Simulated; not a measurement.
# W2Al2B2Si4Ni2, r2SCAN: a self-consistent calculation at fixed positions

Program: an electronic-structure code (development build), plane waves with its own PAW datasets. The cell is a stack of two films. It was generated, and needn't be a real material.

## Input

Lengths are in Å, energies in eV and positions fractional. Keys for the starting density, mixing and convergence are left out.

```yaml
crystal:
  lattice:
    - [3.468102, 0.000127, 0.003639]
    - [-0.00023, -6.292984, -0.000928]
    - [0.008005, 0.001127, 7.621288]
  atoms:
    - { symbol: W, position: [0.812883, 0.005004, 0.199739] }
    - { symbol: W, position: [0.310782, 0.662754, 0.120363] }
    - { symbol: Al, position: [0.309709, 0.255124, 0.036516] }
    - { symbol: Al, position: [0.80791, 0.400712, 0.295816] }
    - { symbol: B, position: [0.325301, 0.843694, 0.385199] }
    - { symbol: B, position: [0.807304, 0.717708, 0.354749] }
    - { symbol: Si, position: [0.185889, 0.485462, 0.567894] }
    - { symbol: Si, position: [0.697839, 0.989346, 0.802405] }
    - { symbol: Si, position: [0.193811, 0.979641, 0.573341] }
    - { symbol: Si, position: [0.688676, 0.479721, 0.80334] }
    - { symbol: Ni, position: [0.699006, 0.236304, 0.572042] }
    - { symbol: Ni, position: [0.193877, 0.732929, 0.808867] }
kpoints:
  mp_grid: { grid: [5, 3, 3], shift: [0.0, 0.0, 0.5] }
magnetization:
  spin_polarized: false
scf:
  occupations: { method: fermi_dirac }
  lower_state_search: "off"
hamiltonian:
  pseudopotentials: { kind: paw }
  xc: r2scan
basis:
  ecutwfc: 500
```

## Result

- Free energy: -36430.7444 eV per cell, -3035.8954 eV per atom (its zero depends on the PAW datasets)
- Energy extrapolated to zero smearing: -36430.6483 eV per cell
- Valence electrons: 92
- k-points at the start of the run: 23
- Spin: not polarised

Electrons near each atom are the smooth valence density's integral over a sphere (radii in Å: W 1.40, Al 1.40, B 1.15, Si 1.40, Ni 1.38). The spheres may overlap, only waves up to 11 Å⁻¹ are summed, and the values aren't ionic charges.

| Atom | Electrons |
|---|---|
| W 1 | 12.52 |
| W 2 | 12.46 |
| Al 3 | 2.30 |
| Al 4 | 2.64 |
| B 5 | 3.28 |
| B 6 | 3.04 |
| Si 7 | 3.55 |
| Si 8 | 3.51 |
| Si 9 | 4.05 |
| Si 10 | 3.55 |
| Ni 11 | 18.28 |
| Ni 12 | 18.26 |

Long-wave Fourier components of the smooth valence density, as its integral over the cell times exp(-iG·r), in electrons:

| h k l | d, Å | Re | Im |
|---|---|---|---|
| 0 0 1 | 7.621 | -2.01 | 5.29 |
| 0 1 0 | 6.293 | 4.50 | 10.9 |
| 0 1 -1 | 4.853 | -2.65 | 29.0 |
| 0 1 1 | 4.852 | -3.15 | 16.1 |
| 0 0 2 | 3.811 | -9.54 | -13.3 |
| 1 0 0 | 3.468 | 0.35 | 0.23 |
| 0 1 -2 | 3.260 | 12.6 | -16.6 |
| 0 1 2 | 3.259 | -20.9 | -21.3 |
| 1 0 1 | 3.159 | 11.1 | -16.3 |
| 1 0 -1 | 3.154 | -4.39 | -18.6 |
| 0 2 0 | 3.147 | -20.8 | -10.2 |
| 1 -1 0 | 3.038 | -28.8 | 4.82 |
| 1 1 0 | 3.037 | 34.5 | 18.1 |
| 0 2 -1 | 2.909 | 7.37 | 14.0 |

This state isn't known to be the ground state.
